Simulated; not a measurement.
# K4Ag2Sb2, PBE0: a self-consistent calculation at fixed positions

Program: an electronic-structure code (development build), plane waves with its own PAW datasets. The cell is a known structure type with other elements put in, then strained and with its atoms displaced. It was generated, and needn't be a real material.

## Input

Lengths are in Å, energies in eV and positions fractional. Keys for the starting density, mixing and convergence are left out.

```yaml
crystal:
  lattice:
    - [5.539886, 4.759308, 0.101818]
    - [5.354029, -4.540786, -0.047435]
    - [-0.033787, -0.109027, -6.243307]
  atoms:
    - { symbol: K, position: [0.659423, 0.99487, 0.717741] }
    - { symbol: K, position: [0.334909, 0.032631, 0.272584] }
    - { symbol: K, position: [0.979624, 0.669612, 0.253523] }
    - { symbol: K, position: [0.015892, 0.326408, 0.752021] }
    - { symbol: Ag, position: [0.513507, 0.519626, 0.000214] }
    - { symbol: Ag, position: [0.507241, 0.505766, 0.512205] }
    - { symbol: Sb, position: [0.21909, 0.784843, 0.753817] }
    - { symbol: Sb, position: [0.801886, 0.19119, 0.268464] }
kpoints:
  mp_grid: { grid: [2, 2, 2], shift: [0, 0, 0] }
magnetization:
  spin_polarized: false
scf:
  occupations: { method: fermi_dirac, width: 0.044 }
hamiltonian:
  pseudopotentials: { kind: paw }
  xc: pbe0
basis:
  ecutwfc: 420
```

## Result

The hybrid ran on the mesh above. Its free energy and density were then corrected to a 3×3×3 mesh, by adding the change that a PBE run showed between the two meshes.

- Free energy: -34320.2326 eV per cell, -4290.0291 eV per atom (its zero depends on the PAW datasets)
- Valence electrons: 104
- k-points at the start of the run: 8
- Spin: not polarised

Electrons near each atom are the smooth valence density's integral over a sphere (radii in Å: K 1.40, Ag 1.40, Sb 1.40). The spheres may overlap, only waves up to 11 Å⁻¹ are summed, and the values aren't ionic charges.

| Atom | Electrons |
|---|---|
| K 1 | 7.83 |
| K 2 | 7.82 |
| K 3 | 7.82 |
| K 4 | 7.82 |
| Ag 5 | 17.89 |
| Ag 6 | 17.88 |
| Sb 7 | 13.01 |
| Sb 8 | 13.01 |

Long-wave Fourier components of the smooth valence density, as the integral over the cell of the density times exp(-iG·r), in electrons:

| h k l | d, Å | Re | Im |
|---|---|---|---|
| 1 0 0 | 7.210 | -20.8 | 1.93 |
| 0 1 0 | 6.932 | -19.0 | 1.93 |
| 0 0 1 | 6.240 | -3.81 | 1.27 |
| 1 1 0 | 5.444 | 41.2 | -4.19 |
| 1 0 -1 | 4.795 | -12.6 | 1.54 |
| 0 1 1 | 4.682 | -15.1 | 0.22 |
| 1 0 1 | 4.646 | 13.8 | -4.13 |
| 1 -1 0 | 4.645 | 0.88 | 2.76 |
| 0 1 -1 | 4.595 | 9.73 | 5.54 |
| 1 1 -1 | 4.121 | -1.42 | -4.71 |
| 1 1 1 | 4.083 | 1.57 | -0.32 |
| 1 -1 -1 | 3.787 | 12.5 | 1.40 |
| 1 -1 1 | 3.668 | -9.02 | -1.81 |
| 2 0 0 | 3.605 | 16.7 | -1.26 |

This state isn't known to be the ground state.
